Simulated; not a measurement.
# Mg2Te2, PBE: a self-consistent calculation at fixed positions

Program: an electronic-structure code (development build), plane waves with its own PAW datasets. The cell matches entry 1538744 of the Crystallography Open Database, at 1.036 times its volume per atom.

## Input

Lengths are in Å, energies in eV and positions fractional. Keys for the starting density, mixing and convergence are left out.

```yaml
crystal:
  lattice:
    - [4.594164, 0.0, 0.0]
    - [-2.297082, 3.978668, 0.0]
    - [0.0, 0.0, 7.483226]
  atoms:
    - { symbol: Mg, position: [0.3333, 0.6667, 0.0] }
    - { symbol: Mg, position: [0.6666, 0.3333, 0.5] }
    - { symbol: Te, position: [0.3333, 0.6667, 0.37] }
    - { symbol: Te, position: [0.6666, 0.3333, 0.87] }
kpoints:
  mp_grid: { grid: [5, 5, 3], shift: [0.0, 0.0, 0.5] }
magnetization:
  spin_polarized: false
scf:
  occupations: { method: fermi_dirac }
  lower_state_search: "off"
hamiltonian:
  pseudopotentials: { kind: paw }
  xc: pbe
basis:
  ecutwfc: 420
```

## Result

- Free energy: -17811.0364 eV per cell, -4452.7591 eV per atom (its zero depends on the PAW datasets)
- Energy extrapolated to zero smearing: -17811.0364 eV per cell
- Valence electrons: 52
- k-points at the start of the run: 18
- Spin: not polarised

Electrons near each atom are the smooth valence density's integral over a sphere (radii in Å: Mg 1.40, Te 1.40). The spheres may overlap, only waves up to 11 Å⁻¹ are summed, and the values aren't ionic charges.

| Atom | Electrons |
|---|---|
| Mg 1 | 8.86 |
| Mg 2 | 8.86 |
| Te 3 | 14.24 |
| Te 4 | 14.24 |

Long-wave Fourier components of the smooth valence density, as its integral over the cell times exp(-iG·r), in electrons:

| h k l | d, Å | Re | Im |
|---|---|---|---|
| 0 1 0 | 3.979 | -19.5 | 0.00 |
| 1 0 0 | 3.979 | -19.5 | -0.01 |
| 1 -1 0 | 3.979 | -19.5 | -0.01 |
| 0 0 2 | 3.742 | 14.0 | 22.4 |
| 0 1 1 | 3.513 | 13.5 | 0.32 |
| 0 1 -1 | 3.513 | -13.5 | 0.32 |
| 1 0 1 | 3.513 | -13.5 | -0.32 |
| 1 0 -1 | 3.513 | 13.5 | -0.31 |
| 1 -1 1 | 3.513 | 13.5 | 0.32 |
| 1 -1 -1 | 3.513 | -13.5 | 0.31 |
| 0 1 2 | 2.726 | -6.25 | -8.54 |
| 0 1 -2 | 2.726 | -6.25 | 8.54 |
| 1 0 2 | 2.726 | -6.25 | -8.55 |
| 1 0 -2 | 2.726 | -6.26 | 8.54 |

This state isn't known to be the ground state.
